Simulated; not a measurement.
# ZrF4Ag2Cs2, r2SCAN: a self-consistent calculation at fixed positions

Program: an electronic-structure code (development build), plane waves with its own PAW datasets. The cell is a known structure type with other elements put in, at an estimated volume. It was generated, and needn't be a real material.

## Input

Lengths are in Å, energies in eV and positions fractional. Keys for the starting density, mixing and convergence are left out.

```yaml
crystal:
  lattice:
    - [5.723612, 0.0, 0.0]
    - [2.861806, -6.668167, 0.0]
    - [0.0, 0.0, -5.732407]
  atoms:
    - { symbol: Zr, position: [0.0, 0.0, 0.0] }
    - { symbol: F, position: [0.13618, 0.21242, 0.24098] }
    - { symbol: F, position: [0.86382, 0.78758, 0.24098] }
    - { symbol: F, position: [0.3486, 0.78758, 0.75902] }
    - { symbol: F, position: [0.6514, 0.21242, 0.75902] }
    - { symbol: Ag, position: [0.0, 0.0, 0.5] }
    - { symbol: Ag, position: [0.5, 0.0, 0.0] }
    - { symbol: Cs, position: [0.5, 0.5, 0.2603] }
    - { symbol: Cs, position: [0.0, 0.5, 0.7397] }
kpoints:
  mp_grid: { grid: [4, 3, 3], shift: [0.0, 0.5, 0.0] }
magnetization:
  spin_polarized: false
scf:
  occupations: { method: fermi_dirac }
  lower_state_search: "off"
hamiltonian:
  pseudopotentials: { kind: paw }
  xc: r2scan
basis:
  ecutwfc: 500
```

## Result

- Free energy: -34015.2101 eV per cell, -3779.4678 eV per atom (its zero depends on the PAW datasets)
- Energy extrapolated to zero smearing: -34015.1136 eV per cell
- Valence electrons: 96
- k-points at the start of the run: 14
- Spin: not polarised

Electrons near each atom are the smooth valence density's integral over a sphere (radii in Å: Zr 1.40, F 0.96, Ag 1.40, Cs 1.40). The spheres may overlap, only waves up to 11 Å⁻¹ are summed, and the values aren't ionic charges.

| Atom | Electrons |
|---|---|
| Zr 1 | 9.82 |
| F 2 | 6.67 |
| F 3 | 6.67 |
| F 4 | 6.67 |
| F 5 | 6.67 |
| Ag 6 | 18.02 |
| Ag 7 | 18.02 |
| Cs 8 | 6.67 |
| Cs 9 | 6.67 |

Long-wave Fourier components of the smooth valence density, as its integral over the cell times exp(-iG·r), in electrons:

| h k l | d, Å | Re | Im |
|---|---|---|---|
| 0 1 0 | 6.668 | 37.4 | 0.00 |
| 0 0 1 | 5.732 | 9.96 | 0.00 |
| 1 0 0 | 5.260 | 9.91 | 0.00 |
| 1 1 0 | 5.260 | 9.91 | 0.00 |
| 0 1 1 | 4.347 | 9.02 | 0.00 |
| 0 1 -1 | 4.347 | 9.02 | 0.00 |
| 1 0 1 | 3.876 | -22.0 | -6.30 |
| 1 0 -1 | 3.876 | -22.0 | 6.30 |
| 1 1 1 | 3.876 | -22.0 | 6.30 |
| 1 1 -1 | 3.876 | -22.0 | -6.30 |
| 1 2 0 | 3.511 | 6.42 | 0.00 |
| 1 -1 0 | 3.511 | 6.42 | 0.00 |
| 0 2 0 | 3.334 | 20.3 | 0.00 |
| 1 2 1 | 2.994 | -19.4 | 25.8 |

This state isn't known to be the ground state.
